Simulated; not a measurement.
# Y4Ag4Mg2, r2SCAN0: a self-consistent calculation at fixed positions

Program: an electronic-structure code (development build), plane waves with its own PAW datasets. The cell is a known structure type with other elements put in, then strained and with its atoms displaced. It was generated, and needn't be a real material.

## Input

Lengths are in Å, energies in eV and positions fractional. Keys for the starting density, mixing and convergence are left out.

```yaml
crystal:
  lattice:
    - [7.563274, -0.150769, -0.152865]
    - [-0.150769, 8.053317, -0.003413]
    - [-0.074982, -0.001674, 3.784254]
  atoms:
    - { symbol: "Y", position: [0.178452, 0.657141, 0.508504] }
    - { symbol: "Y", position: [0.324081, 0.166157, 0.43832] }
    - { symbol: "Y", position: [0.823796, 0.331584, 0.527245] }
    - { symbol: "Y", position: [0.688121, 0.843514, 0.487317] }
    - { symbol: Ag, position: [0.36919, 0.872164, 0.985594] }
    - { symbol: Ag, position: [0.112413, 0.376722, 0.997612] }
    - { symbol: Ag, position: [0.598761, 0.115241, 0.010906] }
    - { symbol: Ag, position: [0.86749, 0.613884, 0.055706] }
    - { symbol: Mg, position: [0.990765, 0.029204, 0.961051] }
    - { symbol: Mg, position: [0.498557, 0.490312, 0.997473] }
kpoints:
  mp_grid: { grid: [1, 1, 3], shift: [0, 0, 0] }
magnetization:
  spin_polarized: false
scf:
  occupations: { method: fermi_dirac }
hamiltonian:
  pseudopotentials: { kind: paw }
  xc: r2scan0
basis:
  ecutwfc: 500
```

## Result

The hybrid ran on the mesh above. Its free energy and density were then corrected to a 3×3×5 mesh, by adding the change that an r2SCAN run showed between the two meshes.

- Free energy: -49705.0678 eV per cell, -4970.5068 eV per atom (its zero depends on the PAW datasets)
- Valence electrons: 140
- k-points at the start of the run: 2
- Spin: not polarised

Electrons near each atom are the smooth valence density's integral over a sphere (radii in Å: Y 1.40, Ag 1.40, Mg 1.40). The spheres may overlap, only waves up to 11 Å⁻¹ are summed, and the values aren't ionic charges.

| Atom | Electrons |
|---|---|
| Y 1 | 8.79 |
| Y 2 | 8.82 |
| Y 3 | 8.81 |
| Y 4 | 8.77 |
| Ag 5 | 18.33 |
| Ag 6 | 18.36 |
| Ag 7 | 18.39 |
| Ag 8 | 18.31 |
| Mg 9 | 8.94 |
| Mg 10 | 8.90 |

Long-wave Fourier components of the smooth valence density, as its integral over the cell times exp(-iG·r), in electrons:

| h k l | d, Å | Re | Im |
|---|---|---|---|
| 0 1 0 | 8.049 | -0.47 | -2.73 |
| 1 0 0 | 7.555 | -0.57 | -0.37 |
| 1 -1 0 | 5.618 | -25.4 | 0.20 |
| 1 1 0 | 5.405 | -26.1 | -2.58 |
| 0 2 0 | 4.024 | 6.85 | -1.78 |
| 0 0 1 | 3.782 | 47.3 | -4.01 |
| 2 0 0 | 3.777 | 3.66 | 2.70 |
| 1 -2 0 | 3.610 | -18.5 | 3.23 |
| 1 2 0 | 3.496 | 18.1 | 2.42 |
| 2 -1 0 | 3.471 | 23.0 | 8.56 |
| 1 0 -1 | 3.437 | -4.91 | -1.93 |
| 0 1 -1 | 3.426 | -1.20 | -5.37 |
| 0 1 1 | 3.420 | 1.15 | 1.07 |
| 2 1 0 | 3.370 | -19.6 | -8.06 |

This state isn't known to be the ground state.
